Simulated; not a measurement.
# Sm2Se8Ge2Rb2, r2SCAN: a self-consistent calculation at fixed positions

Program: an electronic-structure code (development build), plane waves with its own PAW datasets. The cell is a known structure type with other elements put in, at an estimated volume. It was generated, and needn't be a real material.

## Input

Lengths are in Å, energies in eV and positions fractional. Keys for the starting density, mixing and convergence are left out.

```yaml
crystal:
  lattice:
    - [6.857606, 0.0, 0.0]
    - [0.0, 7.0797, 0.0]
    - [-2.836719, 0.0, 8.615252]
  atoms:
    - { symbol: Sm, position: [0.26828, 0.29671, 0.44717] }
    - { symbol: Sm, position: [0.73172, 0.79671, 0.55283] }
    - { symbol: Se, position: [0.4918, 0.0366, 0.7121] }
    - { symbol: Se, position: [0.5082, 0.5366, 0.2879] }
    - { symbol: Se, position: [0.5356, 0.5204, 0.7271] }
    - { symbol: Se, position: [0.4644, 0.0204, 0.2729] }
    - { symbol: Ge, position: [0.2825, 0.7623, 0.6787] }
    - { symbol: Ge, position: [0.7175, 0.2623, 0.3213] }
    - { symbol: Se, position: [0.9173, 0.26, 0.154] }
    - { symbol: Se, position: [0.0827, 0.76, 0.846] }
    - { symbol: Se, position: [0.07, 0.7017, 0.4205] }
    - { symbol: Se, position: [0.93, 0.2017, 0.5795] }
    - { symbol: Rb, position: [0.7537, 0.7864, 0.0623] }
    - { symbol: Rb, position: [0.2463, 0.2864, 0.9377] }
kpoints:
  mp_grid: { grid: [3, 3, 2], shift: [0.5, 0.0, 0.0] }
magnetization:
  spin_polarized: false
scf:
  occupations: { method: fermi_dirac }
  lower_state_search: standard
hamiltonian:
  pseudopotentials: { kind: paw }
  xc: r2scan
basis:
  ecutwfc: 500
```

## Result

- Free energy: -75511.0028 eV per cell, -5393.6431 eV per atom (its zero depends on the PAW datasets)
- Energy extrapolated to zero smearing: -75510.7322 eV per cell
- Valence electrons: 206
- k-points at the start of the run: 8
- Spin: not polarised

Electrons near each atom are the smooth valence density's integral over a sphere (radii in Å: Sm 1.40, Se 1.40, Ge 1.40, Rb 1.40). The spheres may overlap, only waves up to 11 Å⁻¹ are summed, and the values aren't ionic charges.

| Atom | Electrons |
|---|---|
| Sm 1 | 13.56 |
| Sm 2 | 13.56 |
| Se 3 | 15.08 |
| Se 4 | 15.08 |
| Se 5 | 15.08 |
| Se 6 | 15.08 |
| Ge 7 | 13.13 |
| Ge 8 | 13.13 |
| Se 9 | 15.06 |
| Se 10 | 15.06 |
| Se 11 | 15.07 |
| Se 12 | 15.07 |
| Rb 13 | 7.45 |
| Rb 14 | 7.45 |

Long-wave Fourier components of the smooth valence density, as the integral over the cell of the density times exp(-iG·r), in electrons:

| h k l | d, Å | Re | Im |
|---|---|---|---|
| 0 0 1 | 8.615 | -45.0 | 0.00 |
| 1 0 0 | 6.514 | -13.7 | 0.00 |
| 1 0 -1 | 6.214 | -12.4 | 0.00 |
| 0 1 1 | 5.470 | -32.3 | 7.39 |
| 0 1 -1 | 5.470 | 32.3 | -7.39 |
| 1 1 0 | 4.793 | 11.2 | 3.24 |
| 1 -1 0 | 4.793 | -11.2 | 3.24 |
| 1 1 -1 | 4.670 | 4.04 | -9.80 |
| 1 -1 -1 | 4.670 | -4.04 | -9.80 |
| 1 0 1 | 4.555 | 25.1 | 0.00 |
| 0 0 2 | 4.308 | -31.6 | 0.00 |
| 1 0 -2 | 4.258 | 26.0 | 0.00 |
| 1 1 1 | 3.831 | -6.76 | -0.85 |
| 1 -1 1 | 3.831 | 6.76 | -0.85 |

This state isn't known to be the ground state. Spin polarisation was switched off, and a magnetic state may lie much lower.
